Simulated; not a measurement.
# Li2Be2B2O6Cr, PBE +U: a self-consistent calculation at fixed positions

Program: an electronic-structure code (development build), plane waves with its own PAW datasets. The cell is a crystal's, with a point defect. It was generated, and needn't be a real material.

## Input

Lengths are in Å, energies in eV and positions fractional. Keys for the starting density, mixing and convergence are left out.

```yaml
crystal:
  lattice:
    - [4.748911, 0.028471, 0.015161]
    - [2.355942, 4.29816, -0.00228]
    - [1.895627, 1.557425, 5.638513]
  atoms:
    - { symbol: Li, position: [0.761477, 0.126438, 0.157873] }
    - { symbol: Li, position: [0.263278, 0.860666, 0.82666] }
    - { symbol: Be, position: [0.364754, 0.719159, 0.349895] }
    - { symbol: Be, position: [0.63635, 0.289637, 0.650938] }
    - { symbol: B, position: [0.092208, 0.402361, 0.269731] }
    - { symbol: B, position: [0.925494, 0.600594, 0.718733] }
    - { symbol: O, position: [0.136936, 0.684231, 0.191868] }
    - { symbol: O, position: [0.881729, 0.307301, 0.802537] }
    - { symbol: O, position: [0.318743, 0.138228, 0.260103] }
    - { symbol: O, position: [0.682782, 0.866955, 0.74382] }
    - { symbol: O, position: [0.253092, 0.579055, 0.679938] }
    - { symbol: O, position: [0.753934, 0.406519, 0.340229] }
    - { symbol: Cr, position: [0.147093, 0.474707, 0.954496], spin: 3.0 }
kpoints:
  mp_grid: { grid: [5, 4, 3], shift: [0.5, 0.5, 0.5] }
magnetization:
  spin_polarized: true
scf:
  occupations: { method: fermi_dirac }
  lower_state_search: "off"
hamiltonian:
  pseudopotentials: { kind: paw }
  xc: pbe
  hubbard:
    projectors: all-electron-ortho-atomic
    sites: [{ species: Cr, l: d, u_eff: 6.46 }]
basis:
  ecutwfc: 420
```

## Result

- Free energy: -7687.0441 eV per cell, -591.3111 eV per atom (its zero depends on the PAW datasets)
- Energy extrapolated to zero smearing: -7687.0390 eV per cell
- Valence electrons: 66
- k-points at the start of the run: 30
- Spin: collinear
- Total spin moment of the cell: about 4.0 μB

Electrons near each atom are the smooth valence density's integral over a sphere (radii in Å: Li 1.40, Be 1.31, B 1.15, O 0.95, Cr 1.40). The spheres may overlap, only waves up to 11 Å⁻¹ are summed, and the values aren't ionic charges. The spin moments are the program's own, from other spheres that don't overlap.

| Atom | Electrons | Spin moment, μB |
|---|---|---|
| Li 1 | 3.39 | 0.00 |
| Li 2 | 3.98 | 0.01 |
| Be 3 | 2.76 | 0.01 |
| Be 4 | 3.17 | 0.01 |
| B 5 | 6.04 | -0.01 |
| B 6 | 5.70 | 0.02 |
| O 7 | 5.93 | 0.01 |
| O 8 | 5.87 | 0.02 |
| O 9 | 6.06 | 0.00 |
| O 10 | 5.96 | 0.04 |
| O 11 | 6.22 | 0.01 |
| O 12 | 5.84 | 0.01 |
| Cr 13 | 15.75 | 2.32 |

Eigenvalues of the Hubbard occupation matrices (spin up; spin down):

- Cr 13 3d: 0.77 0.87 0.96 0.98 0.98; 0.03 0.04 0.08 0.10 0.53

Long-wave Fourier components of the smooth valence density, as its integral over the cell times exp(-iG·r), in electrons:

| h k l | d, Å | Re | Im |
|---|---|---|---|
| 0 0 1 | 5.636 | 10.1 | 4.01 |
| 0 1 0 | 4.134 | -17.4 | -2.32 |
| 1 0 0 | 4.095 | 11.5 | -9.49 |
| 1 1 1 | 3.973 | -9.39 | 5.60 |
| 0 1 1 | 3.850 | -12.0 | -4.26 |
| 1 1 0 | 3.818 | -7.11 | 7.80 |
| 1 0 1 | 3.605 | 5.19 | -6.90 |
| 1 0 -1 | 3.081 | 11.0 | -9.76 |
| 0 1 -1 | 2.981 | 0.50 | 1.83 |
| 1 1 2 | 2.874 | 9.02 | 1.06 |
| 0 0 2 | 2.818 | -16.2 | 5.34 |
| 1 1 -1 | 2.704 | -3.85 | 8.44 |
| 0 1 2 | 2.679 | 1.25 | -6.23 |
| 1 0 2 | 2.522 | -0.27 | -1.86 |

This state isn't known to be the ground state.
